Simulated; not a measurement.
# Rh3Pb3, r2SCAN: a self-consistent calculation at fixed positions

Program: an electronic-structure code (development build), plane waves with its own PAW datasets. The cell matches entry 1537877 of the Crystallography Open Database, at 1.031 times its volume per atom.

## Input

Lengths are in Å, energies in eV and positions fractional. Keys for the starting density, mixing and convergence are left out.

```yaml
crystal:
  lattice:
    - [2.868216, 4.967894, 0.0]
    - [-2.868216, 4.967894, 0.0]
    - [0.0, 0.0, 4.473569]
  atoms:
    - { symbol: Rh, position: [0.5, 0.5, 0.0] }
    - { symbol: Rh, position: [0.5, 0.0, 0.0] }
    - { symbol: Rh, position: [0.0, 0.5, 0.0] }
    - { symbol: Pb, position: [0.3333, 0.3334, 0.5] }
    - { symbol: Pb, position: [0.6666, 0.6667, 0.5] }
    - { symbol: Pb, position: [0.0, 0.0, 0.0] }
kpoints:
  mp_grid: { grid: [4, 4, 4], shift: [0.0, 0.0, 0.5] }
magnetization:
  spin_polarized: false
scf:
  occupations: { method: fermi_dirac, width: 0.0197 }
  lower_state_search: "off"
hamiltonian:
  pseudopotentials: { kind: paw }
  xc: r2scan
basis:
  ecutwfc: 500
```

## Result

- Free energy: -55009.2043 eV per cell, -9168.2007 eV per atom (its zero depends on the PAW datasets)
- Energy extrapolated to zero smearing: -55009.2025 eV per cell
- Valence electrons: 93
- k-points at the start of the run: 14
- Spin: not polarised

Electrons near each atom are the smooth valence density's integral over a sphere (radii in Å: Rh 1.40, Pb 1.40). The spheres may overlap, only waves up to 11 Å⁻¹ are summed, and the values aren't ionic charges.

| Atom | Electrons |
|---|---|
| Rh 1 | 16.32 |
| Rh 2 | 16.32 |
| Rh 3 | 16.32 |
| Pb 4 | 12.16 |
| Pb 5 | 12.16 |
| Pb 6 | 12.02 |

Long-wave Fourier components of the smooth valence density, as its integral over the cell times exp(-iG·r), in electrons:

| h k l | d, Å | Re | Im |
|---|---|---|---|
| 0 1 0 | 4.968 | -14.3 | 0.00 |
| 1 0 0 | 4.968 | -14.3 | 0.00 |
| 1 1 0 | 4.968 | -14.3 | 0.00 |
| 0 0 1 | 4.474 | 31.0 | 0.00 |
| 0 1 1 | 3.324 | 4.94 | 0.00 |
| 0 1 -1 | 3.324 | 4.94 | 0.00 |
| 1 0 1 | 3.324 | 4.94 | 0.00 |
| 1 0 -1 | 3.324 | 4.94 | 0.00 |
| 1 1 1 | 3.324 | 4.94 | 0.00 |
| 1 1 -1 | 3.324 | 4.94 | 0.00 |
| 1 -1 0 | 2.868 | 10.9 | 0.01 |
| 1 2 0 | 2.868 | 10.9 | 0.00 |
| 2 1 0 | 2.868 | 10.9 | 0.00 |
| 0 2 0 | 2.484 | 26.7 | 0.00 |

This state isn't known to be the ground state.
